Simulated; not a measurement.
# LaNb2, a composed functional: a self-consistent calculation at fixed positions

Program: an electronic-structure code (development build), plane waves with its own PAW datasets. The cell is a known structure type with other elements put in, at an estimated volume. It was generated, and needn't be a real material.

## Input

Lengths are in Å, energies in eV and positions fractional. Keys for the starting density, mixing and convergence are left out.

```yaml
crystal:
  lattice:
    - [2.715911, 4.704092, 0.0]
    - [-2.715911, 4.704092, 0.0]
    - [0.0, 0.0, 5.180167]
  atoms:
    - { symbol: La, position: [0.0, 0.0, 0.0] }
    - { symbol: Nb, position: [0.3333, 0.3334, 0.5] }
    - { symbol: Nb, position: [0.6667, 0.6666, 0.5] }
kpoints:
  mp_grid: { grid: [3, 3, 2], shift: [0, 0, 0] }
magnetization:
  spin_polarized: false
scf:
  occupations: { method: fermi_dirac }
hamiltonian:
  pseudopotentials: { kind: paw }
  xc: { exchange: pbesol, correlation: pbesol, exx: { coeff: 0.29 } }
basis:
  ecutwfc: 420
```

## Result

The hybrid ran on the mesh above. Its free energy and density were then corrected to a 4×4×4 mesh, by adding the change that a PBEsol run showed between the two meshes.

- Free energy: -15218.6251 eV per cell, -5072.8750 eV per atom (its zero depends on the PAW datasets)
- Valence electrons: 37
- k-points at the start of the run: 8
- Spin: not polarised

Electrons near each atom are the smooth valence density's integral over a sphere (radii in Å: La 1.40, Nb 1.40). The spheres may overlap, only waves up to 11 Å⁻¹ are summed, and the values aren't ionic charges.

| Atom | Electrons |
|---|---|
| La 1 | 7.90 |
| Nb 2 | 10.84 |
| Nb 3 | 10.84 |

Long-wave Fourier components of the smooth valence density, as its integral over the cell times exp(-iG·r), in electrons:

| h k l | d, Å | Re | Im |
|---|---|---|---|
| 0 0 1 | 5.180 | -13.0 | 0.00 |
| 0 1 0 | 4.704 | -2.88 | 0.00 |
| 1 0 0 | 4.704 | -2.91 | 0.00 |
| 1 1 0 | 4.704 | -2.91 | 0.00 |
| 0 1 1 | 3.482 | 12.5 | 0.00 |
| 0 1 -1 | 3.482 | 12.5 | 0.00 |
| 1 0 1 | 3.482 | 12.5 | 0.00 |
| 1 0 -1 | 3.482 | 12.5 | 0.00 |
| 1 1 1 | 3.482 | 12.5 | 0.00 |
| 1 1 -1 | 3.482 | 12.5 | 0.00 |
| 1 -1 0 | 2.716 | 14.8 | 0.00 |
| 1 2 0 | 2.716 | 14.8 | 0.00 |
| 2 1 0 | 2.716 | 14.8 | 0.00 |
| 0 0 2 | 2.590 | 14.4 | 0.00 |

This state isn't known to be the ground state.
